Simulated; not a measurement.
# Zn2GaMnS4, r2SCAN +U: a self-consistent calculation at fixed positions

Program: an electronic-structure code (development build), plane waves with its own PAW datasets. The cell is a known structure type with other elements put in, at an estimated volume. It was generated, and needn't be a real material.

## Input

Lengths are in Å, energies in eV and positions fractional. Keys for the starting density, mixing and convergence are left out.

```yaml
crystal:
  lattice:
    - [0.0, 5.33290216, 0.0]
    - [5.33290216, 0.0, 0.0]
    - [2.66645108, 2.66645108, -5.26433418]
  atoms:
    - { symbol: Zn, position: [0.75, 0.25, 0.5] }
    - { symbol: Zn, position: [0.25, 0.75, 0.5] }
    - { symbol: Ga, position: [0.0, 0.0, 0.0] }
    - { symbol: Mn, position: [0.5, 0.5, 0.0] }
    - { symbol: S, position: [0.62745, 0.62745, 0.25288] }
    - { symbol: S, position: [0.37255, 0.88033, 0.74712] }
    - { symbol: S, position: [0.11967, 0.11967, 0.25288] }
    - { symbol: S, position: [0.88033, 0.37255, 0.74712] }
kpoints:
  mp_grid: { grid: [4, 4, 4], shift: [0.0, 0.0, 0.5] }
magnetization:
  spin_polarized: true
scf:
  occupations: { method: fermi_dirac, width: 0.0991 }
hamiltonian:
  pseudopotentials: { kind: paw }
  xc: r2scan
  hubbard:
    projectors: all-electron-ortho-atomic
    sites: [{ species: Mn, l: d, u_eff: 6.23 }]
basis:
  ecutwfc: 500
```

## Result

- Free energy: -17973.2926 eV per cell, -2246.6616 eV per atom (its zero depends on the PAW datasets)
- Energy extrapolated to zero smearing: -17973.2566 eV per cell
- Valence electrons: 76
- k-points at the start of the run: 11
- Spin: collinear
- Total spin moment of the cell: about 4.2 μB

Electrons near each atom are the smooth valence density's integral over a sphere (radii in Å: Zn 1.40, Ga 1.40, Mn 1.40, S 1.32). The spheres may overlap, only waves up to 11 Å⁻¹ are summed, and the values aren't ionic charges. The spin moments are the program's own, from other spheres that don't overlap.

| Atom | Electrons | Spin moment, μB |
|---|---|---|
| Zn 1 | 11.63 | 0.00 |
| Zn 2 | 11.63 | 0.00 |
| Ga 3 | 12.46 | -0.11 |
| Mn 4 | 14.34 | 4.23 |
| S 5 | 5.58 | -0.04 |
| S 6 | 5.58 | -0.04 |
| S 7 | 5.58 | -0.04 |
| S 8 | 5.58 | -0.04 |

Eigenvalues of the Hubbard occupation matrices (spin up; spin down):

- Mn 4 3d: 0.99 0.99 0.99 0.99 0.99; 0.02 0.07 0.07 0.08 0.10

Long-wave Fourier components of the smooth valence density, as its integral over the cell times exp(-iG·r), in electrons:

| h k l | d, Å | Re | Im |
|---|---|---|---|
| 0 0 1 | 5.264 | 2.97 | 0.00 |
| 0 1 0 | 4.757 | -1.37 | 0.00 |
| 0 1 1 | 4.757 | -1.37 | 0.00 |
| 1 0 0 | 4.757 | -1.37 | 0.00 |
| 1 0 1 | 4.757 | -1.37 | 0.00 |
| 1 1 1 | 3.771 | 2.96 | 0.00 |
| 1 -1 0 | 3.771 | 2.96 | 0.00 |
| 1 1 0 | 3.066 | 36.6 | -11.1 |
| 1 1 2 | 3.066 | 36.6 | 11.1 |
| 1 -1 1 | 3.066 | 36.6 | -11.1 |
| 1 -1 -1 | 3.066 | 36.6 | 11.1 |
| 0 1 2 | 2.932 | -1.40 | 0.00 |
| 0 1 -1 | 2.932 | -1.40 | 0.00 |
| 1 0 2 | 2.932 | -1.40 | 0.00 |

This state isn't known to be the ground state.
